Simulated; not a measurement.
# Mo2P2O10, r2SCAN: a self-consistent calculation at fixed positions

Program: an electronic-structure code (development build), plane waves with its own PAW datasets. The cell is strained, with displaced atoms. It was generated, and needn't be a real material.

## Input

Lengths are in Å, energies in eV and positions fractional. Keys for the starting density, mixing and convergence are left out.

```yaml
crystal:
  lattice:
    - [3.74686, 3.634287, -0.023256]
    - [3.742093, -3.629393, 0.000651]
    - [3.51919, 0.023546, -6.445276]
  atoms:
    - { symbol: Mo, position: [0.752069, 0.250752, 0.499452] }
    - { symbol: Mo, position: [0.259914, 0.742753, 0.99607] }
    - { symbol: P, position: [0.839697, 0.625711, 0.776082] }
    - { symbol: P, position: [0.622085, 0.847268, 0.276198] }
    - { symbol: O, position: [0.041868, 0.422183, 0.290723] }
    - { symbol: O, position: [0.425824, 0.097558, 0.753641] }
    - { symbol: O, position: [0.91664, 0.873756, 0.59884] }
    - { symbol: O, position: [0.8841, 0.902456, 0.089066] }
    - { symbol: O, position: [0.098206, 0.522708, 0.862471] }
    - { symbol: O, position: [0.558403, 0.094504, 0.361792] }
    - { symbol: O, position: [0.786847, 0.389444, 0.717907] }
    - { symbol: O, position: [0.366562, 0.775395, 0.222367] }
    - { symbol: O, position: [0.55082, 0.554508, 0.940192] }
    - { symbol: O, position: [0.559377, 0.544458, 0.450398] }
kpoints:
  mp_grid: { grid: [4, 4, 3], shift: [0.0, 0.0, 0.0] }
magnetization:
  spin_polarized: false
scf:
  occupations: { method: fermi_dirac }
  lower_state_search: "off"
hamiltonian:
  pseudopotentials: { kind: paw }
  xc: r2scan
basis:
  ecutwfc: 500
```

## Result

- Free energy: -17139.0000 eV per cell, -1224.2143 eV per atom (its zero depends on the PAW datasets)
- Energy extrapolated to zero smearing: -17138.8511 eV per cell
- Valence electrons: 98
- k-points at the start of the run: 26
- Spin: not polarised

Electrons near each atom are the smooth valence density's integral over a sphere (radii in Å: Mo 1.40, P 1.39, O 0.95). The spheres may overlap, only waves up to 11 Å⁻¹ are summed, and the values aren't ionic charges.

| Atom | Electrons |
|---|---|
| Mo 1 | 13.81 |
| Mo 2 | 13.08 |
| P 3 | 10.00 |
| P 4 | 8.86 |
| O 5 | 5.80 |
| O 6 | 5.66 |
| O 7 | 6.04 |
| O 8 | 5.94 |
| O 9 | 5.74 |
| O 10 | 5.86 |
| O 11 | 6.01 |
| O 12 | 5.89 |
| O 13 | 6.07 |
| O 14 | 5.97 |

Long-wave Fourier components of the smooth valence density, as its integral over the cell times exp(-iG·r), in electrons:

| h k l | d, Å | Re | Im |
|---|---|---|---|
| 0 0 1 | 6.434 | -1.38 | 1.13 |
| 0 1 0 | 4.874 | -7.53 | 8.72 |
| 1 0 0 | 4.864 | -5.12 | 10.7 |
| 1 0 1 | 4.805 | -0.77 | -18.9 |
| 0 1 1 | 4.784 | 1.50 | 17.6 |
| 1 1 1 | 3.743 | -0.16 | -0.89 |
| 1 -1 0 | 3.632 | -20.5 | -0.23 |
| 0 1 -1 | 3.356 | -8.41 | 26.0 |
| 1 0 -1 | 3.342 | 6.20 | -24.4 |
| 1 0 2 | 3.285 | 3.23 | -6.32 |
| 1 1 0 | 3.281 | 12.2 | 1.07 |
| 0 1 2 | 3.268 | 4.39 | -8.50 |
| 0 0 2 | 3.217 | 4.43 | 7.01 |
| 1 1 2 | 3.191 | 33.0 | -2.36 |

This state isn't known to be the ground state.
